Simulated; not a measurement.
# O2S2La2Cu2, r2SCAN: a self-consistent calculation at fixed positions

Program: an electronic-structure code (development build), plane waves with its own PAW datasets. The cell is disordered. It was generated, and needn't be a real material.

## Input

Lengths are in Å, energies in eV and positions fractional. Keys for the starting density, mixing and convergence are left out.

```yaml
crystal:
  lattice:
    - [6.225863, 0.696291, 0.169229]
    - [-0.107674, 5.191697, -0.140869]
    - [-0.018427, -0.068326, 4.364245]
  atoms:
    - { symbol: O, position: [0.437084, 0.427142, 0.85293] }
    - { symbol: O, position: [0.32503, 0.93167, 0.830866] }
    - { symbol: S, position: [0.341029, 0.694584, 0.167972] }
    - { symbol: S, position: [0.717786, 0.972602, 0.575171] }
    - { symbol: La, position: [0.335632, 0.198269, 0.346125] }
    - { symbol: La, position: [0.997116, 0.589139, 0.814734] }
    - { symbol: Cu, position: [0.683544, 0.552554, 0.322889] }
    - { symbol: Cu, position: [0.8934, 0.118426, 0.13829] }
kpoints:
  mp_grid: { grid: [3, 4, 4], shift: [0.0, 0.0, 0.5] }
magnetization:
  spin_polarized: false
scf:
  occupations: { method: gaussian, width: 0.0241 }
  lower_state_search: "off"
hamiltonian:
  pseudopotentials: { kind: paw }
  xc: r2scan
basis:
  ecutwfc: 500
```

## Result

- Free energy: -28741.7570 eV per cell, -3592.7196 eV per atom (its zero depends on the PAW datasets)
- Energy extrapolated to zero smearing: -28741.7565 eV per cell
- Valence electrons: 84
- k-points at the start of the run: 24
- Spin: not polarised

Electrons near each atom are the smooth valence density's integral over a sphere (radii in Å: O 0.95, S 1.32, La 1.40, Cu 1.40). The spheres may overlap, only waves up to 11 Å⁻¹ are summed, and the values aren't ionic charges.

| Atom | Electrons |
|---|---|
| O 1 | 5.57 |
| O 2 | 5.57 |
| S 3 | 5.65 |
| S 4 | 5.38 |
| La 5 | 8.31 |
| La 6 | 8.23 |
| Cu 7 | 18.56 |
| Cu 8 | 18.44 |

Long-wave Fourier components of the smooth valence density, as the integral over the cell of the density times exp(-iG·r), in electrons:

| h k l | d, Å | Re | Im |
|---|---|---|---|
| 1 0 0 | 6.240 | -0.73 | 13.7 |
| 0 1 0 | 5.169 | -4.46 | -4.34 |
| 0 0 1 | 4.359 | 6.25 | -19.8 |
| 1 1 0 | 4.171 | 11.9 | -11.6 |
| 1 -1 0 | 3.814 | 11.1 | -0.39 |
| 1 0 1 | 3.616 | 28.2 | -6.29 |
| 1 0 -1 | 3.532 | -7.61 | -3.76 |
| 0 1 -1 | 3.408 | 14.9 | -7.11 |
| 0 1 1 | 3.261 | 0.36 | -2.62 |
| 2 0 0 | 3.120 | -7.54 | 15.9 |
| 1 1 -1 | 3.043 | 29.2 | 16.1 |
| 1 1 1 | 2.985 | -2.19 | -9.08 |
| 1 -1 1 | 2.942 | -1.16 | -1.76 |
| 1 -1 -1 | 2.804 | -8.98 | 24.7 |

This state isn't known to be the ground state.
